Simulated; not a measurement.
# Ba2I4F2Na4Br2, PBE: a self-consistent calculation at fixed positions

Program: an electronic-structure code (development build), plane waves with its own PAW datasets. The cell is a stack of two films. It was generated, and needn't be a real material.

## Input

Lengths are in Å, energies in eV and positions fractional. Keys for the starting density, mixing and convergence are left out.

```yaml
crystal:
  lattice:
    - [7.229756, 0.043959, -0.028245]
    - [0.026298, 4.443463, -0.020883]
    - [-0.04844, -0.059864, 12.563002]
  atoms:
    - { symbol: Ba, position: [0.956888, 0.274515, 0.104559] }
    - { symbol: Ba, position: [0.614084, 0.72489, 0.274525] }
    - { symbol: I, position: [0.428937, 0.211844, 0.09374] }
    - { symbol: I, position: [0.119634, 0.733961, 0.301248] }
    - { symbol: F, position: [0.765551, 0.780956, 0.085719] }
    - { symbol: F, position: [0.795747, 0.277107, 0.28742] }
    - { symbol: Na, position: [0.431314, 0.471777, 0.88976] }
    - { symbol: Na, position: [0.876557, 0.979393, 0.906627] }
    - { symbol: Na, position: [0.404261, 0.484823, 0.634931] }
    - { symbol: Na, position: [0.885425, 0.991318, 0.599433] }
    - { symbol: I, position: [0.051536, 0.553184, 0.751328] }
    - { symbol: I, position: [0.263143, 0.998403, 0.487955] }
    - { symbol: Br, position: [0.559703, 0.997706, 0.758018] }
    - { symbol: Br, position: [0.719155, 0.494259, 0.472417] }
kpoints:
  mp_grid: { grid: [3, 4, 2], shift: [0.0, 0.5, 0.0] }
magnetization:
  spin_polarized: false
scf:
  occupations: { method: fermi_dirac }
  lower_state_search: "off"
hamiltonian:
  pseudopotentials: { kind: paw }
  xc: pbe
basis:
  ecutwfc: 420
```

## Result

- Free energy: -55095.8806 eV per cell, -3935.4200 eV per atom (its zero depends on the PAW datasets)
- Energy extrapolated to zero smearing: -55095.8675 eV per cell
- Valence electrons: 152
- k-points at the start of the run: 12
- Spin: not polarised

Electrons near each atom are the smooth valence density's integral over a sphere (radii in Å: Ba 1.40, I 1.40, F 0.96, Na 1.40, Br 1.40). The spheres may overlap, only waves up to 11 Å⁻¹ are summed, and the values aren't ionic charges.

| Atom | Electrons |
|---|---|
| Ba 1 | 7.39 |
| Ba 2 | 7.44 |
| I 3 | 15.18 |
| I 4 | 15.18 |
| F 5 | 6.69 |
| F 6 | 6.71 |
| Na 7 | 8.27 |
| Na 8 | 8.27 |
| Na 9 | 8.30 |
| Na 10 | 8.23 |
| I 11 | 15.15 |
| I 12 | 15.20 |
| Br 13 | 6.12 |
| Br 14 | 6.18 |

Long-wave Fourier components of the smooth valence density, as its integral over the cell times exp(-iG·r), in electrons:

| h k l | d, Å | Re | Im |
|---|---|---|---|
| 0 0 1 | 12.562 | -2.93 | -7.11 |
| 1 0 0 | 7.229 | 5.82 | -5.53 |
| 1 0 -1 | 6.287 | -11.6 | 10.9 |
| 0 0 2 | 6.281 | -8.53 | -8.02 |
| 1 0 1 | 6.245 | -2.93 | 15.1 |
| 1 0 -2 | 4.760 | -17.3 | -12.1 |
| 1 0 2 | 4.723 | -12.9 | 5.40 |
| 0 1 0 | 4.443 | 0.94 | 4.01 |
| 0 1 -1 | 4.201 | -5.77 | -4.59 |
| 0 0 3 | 4.187 | -2.32 | -4.21 |
| 0 1 1 | 4.176 | -4.30 | -20.8 |
| 1 1 0 | 3.806 | 4.80 | 21.3 |
| 1 -1 0 | 3.765 | 3.61 | -11.4 |
| 1 1 -1 | 3.655 | 2.88 | 22.9 |

This state isn't known to be the ground state.
